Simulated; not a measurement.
# Eu4Se8Ge2, r2SCAN: a self-consistent calculation at fixed positions

Program: an electronic-structure code (development build), plane waves with its own PAW datasets. The cell matches entry 7222580 of the Crystallography Open Database, at 0.984 times its volume per atom.

## Input

Lengths are in Å, energies in eV and positions fractional. Keys for the starting density, mixing and convergence are left out.

```yaml
crystal:
  lattice:
    - [6.927805, 0.0, 0.0]
    - [0.0, 7.01803, 0.0]
    - [-2.59884, 0.0, 7.941774]
  atoms:
    - { symbol: Eu, position: [0.72384, 0.2231, 0.05514] }
    - { symbol: Eu, position: [0.27616, 0.7231, 0.94486] }
    - { symbol: Eu, position: [0.75544, 0.2138, 0.56422] }
    - { symbol: Eu, position: [0.24456, 0.7138, 0.43578] }
    - { symbol: Se, position: [0.0807, 0.2748, 0.382] }
    - { symbol: Se, position: [0.9193, 0.7748, 0.618] }
    - { symbol: Se, position: [0.0895, 0.2885, 0.9136] }
    - { symbol: Se, position: [0.9105, 0.7885, 0.0864] }
    - { symbol: Se, position: [0.5175, 0.491, 0.2636] }
    - { symbol: Se, position: [0.4825, 0.991, 0.7364] }
    - { symbol: Ge, position: [0.2725, 0.25, 0.1968] }
    - { symbol: Ge, position: [0.7275, 0.75, 0.8032] }
    - { symbol: Se, position: [0.4795, 0.9801, 0.2524] }
    - { symbol: Se, position: [0.5205, 0.4801, 0.7476] }
kpoints:
  mp_grid: { grid: [3, 3, 3], shift: [0.0, 0.5, 0.5] }
magnetization:
  spin_polarized: false
scf:
  occupations: { method: fermi_dirac, width: 0.0776 }
  lower_state_search: standard
hamiltonian:
  pseudopotentials: { kind: paw }
  xc: r2scan
basis:
  ecutwfc: 500
```

## Result

- Free energy: -87540.9153 eV per cell, -6252.9225 eV per atom (its zero depends on the PAW datasets)
- Energy extrapolated to zero smearing: -87540.6772 eV per cell
- Valence electrons: 224
- k-points at the start of the run: 10
- Spin: not polarised

Electrons near each atom are the smooth valence density's integral over a sphere (radii in Å: Eu 1.40, Se 1.40, Ge 1.40). The spheres may overlap, only waves up to 11 Å⁻¹ are summed, and the values aren't ionic charges.

| Atom | Electrons |
|---|---|
| Eu 1 | 14.70 |
| Eu 2 | 14.70 |
| Eu 3 | 14.70 |
| Eu 4 | 14.70 |
| Se 5 | 15.13 |
| Se 6 | 15.13 |
| Se 7 | 15.09 |
| Se 8 | 15.09 |
| Se 9 | 15.15 |
| Se 10 | 15.15 |
| Ge 11 | 13.27 |
| Ge 12 | 13.27 |
| Se 13 | 15.16 |
| Se 14 | 15.16 |

Long-wave Fourier components of the smooth valence density, as the integral over the cell of the density times exp(-iG·r), in electrons:

| h k l | d, Å | Re | Im |
|---|---|---|---|
| 0 0 1 | 7.942 | 9.77 | 0.00 |
| 1 0 0 | 6.584 | -15.0 | 0.00 |
| 1 0 -1 | 6.083 | 25.7 | 0.00 |
| 0 1 1 | 5.259 | -24.1 | 0.41 |
| 0 1 -1 | 5.259 | 24.1 | -0.41 |
| 1 1 0 | 4.802 | 0.94 | 9.29 |
| 1 -1 0 | 4.802 | -0.94 | 9.29 |
| 1 1 -1 | 4.597 | -8.05 | 0.57 |
| 1 -1 -1 | 4.597 | 8.05 | 0.57 |
| 1 0 1 | 4.436 | -25.5 | 0.00 |
| 1 0 -2 | 3.994 | 19.7 | 0.00 |
| 0 0 2 | 3.971 | -19.1 | 0.00 |
| 1 1 1 | 3.750 | -9.95 | 0.33 |
| 1 -1 1 | 3.750 | 9.95 | 0.33 |

This state isn't known to be the ground state. Spin polarisation was switched off, and a magnetic state may lie much lower.
